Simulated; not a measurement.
# K2LiFO6, r2SCAN0: a self-consistent calculation at fixed positions

Program: an electronic-structure code (development build), plane waves with its own PAW datasets. The cell is a known structure type with other elements put in, at an estimated volume. It was generated, and needn't be a real material.

## Input

Lengths are in Å, energies in eV and positions fractional. Keys for the starting density, mixing and convergence are left out.

```yaml
crystal:
  lattice:
    - [0.0, 3.725844, 3.725844]
    - [3.725844, 0.0, 3.725844]
    - [3.725844, 3.725844, 0.0]
  atoms:
    - { symbol: K, position: [0.25, 0.25, 0.25] }
    - { symbol: K, position: [0.75, 0.75, 0.75] }
    - { symbol: Li, position: [0.5, 0.5, 0.5] }
    - { symbol: F, position: [0.0, 0.0, 0.0] }
    - { symbol: O, position: [0.7689, 0.2311, 0.2311] }
    - { symbol: O, position: [0.2311, 0.7689, 0.2311] }
    - { symbol: O, position: [0.2311, 0.7689, 0.7689] }
    - { symbol: O, position: [0.7689, 0.2311, 0.7689] }
    - { symbol: O, position: [0.2311, 0.2311, 0.7689] }
    - { symbol: O, position: [0.7689, 0.7689, 0.2311] }
kpoints:
  mp_grid: { grid: [3, 3, 3], shift: [0, 0, 0] }
magnetization:
  spin_polarized: false
scf:
  occupations: { method: gaussian, width: 0.157 }
hamiltonian:
  pseudopotentials: { kind: paw }
  xc: r2scan0
basis:
  ecutwfc: 500
```

## Result

The hybrid ran on the mesh above. Its free energy and density were then corrected to a 4×4×4 mesh, by adding the change that an r2SCAN run showed between the two meshes.

- Free energy: -7476.4538 eV per cell, -747.6454 eV per atom (its zero depends on the PAW datasets)
- Valence electrons: 64
- k-points at the start of the run: 4
- Spin: not polarised

Electrons near each atom are the smooth valence density's integral over a sphere (radii in Å: K 1.40, Li 1.40, F 0.96, O 0.95). The spheres may overlap, only waves up to 11 Å⁻¹ are summed, and the values aren't ionic charges.

| Atom | Electrons |
|---|---|
| K 1 | 8.02 |
| K 2 | 8.02 |
| Li 3 | 3.63 |
| F 4 | 6.63 |
| O 5 | 5.35 |
| O 6 | 5.35 |
| O 7 | 5.35 |
| O 8 | 5.35 |
| O 9 | 5.35 |
| O 10 | 5.35 |

Long-wave Fourier components of the smooth valence density, as its integral over the cell times exp(-iG·r), in electrons:

| h k l | d, Å | Re | Im |
|---|---|---|---|
| 0 0 1 | 4.302 | 7.33 | 0.00 |
| 0 1 0 | 4.302 | 7.33 | 0.00 |
| 1 0 0 | 4.302 | 7.33 | 0.00 |
| 1 1 1 | 4.302 | 7.33 | 0.00 |
| 0 1 1 | 3.726 | 5.31 | 0.00 |
| 1 0 1 | 3.726 | 5.31 | 0.00 |
| 1 1 0 | 3.726 | 5.31 | 0.00 |
| 0 1 -1 | 2.635 | 7.62 | 0.00 |
| 1 0 -1 | 2.635 | 7.62 | 0.00 |
| 1 1 2 | 2.635 | 7.62 | 0.00 |
| 1 -1 0 | 2.635 | 7.62 | 0.00 |
| 1 2 1 | 2.635 | 7.62 | 0.00 |
| 2 1 1 | 2.635 | 7.62 | 0.00 |
| 0 1 2 | 2.247 | 1.81 | 0.00 |

This state isn't known to be the ground state.
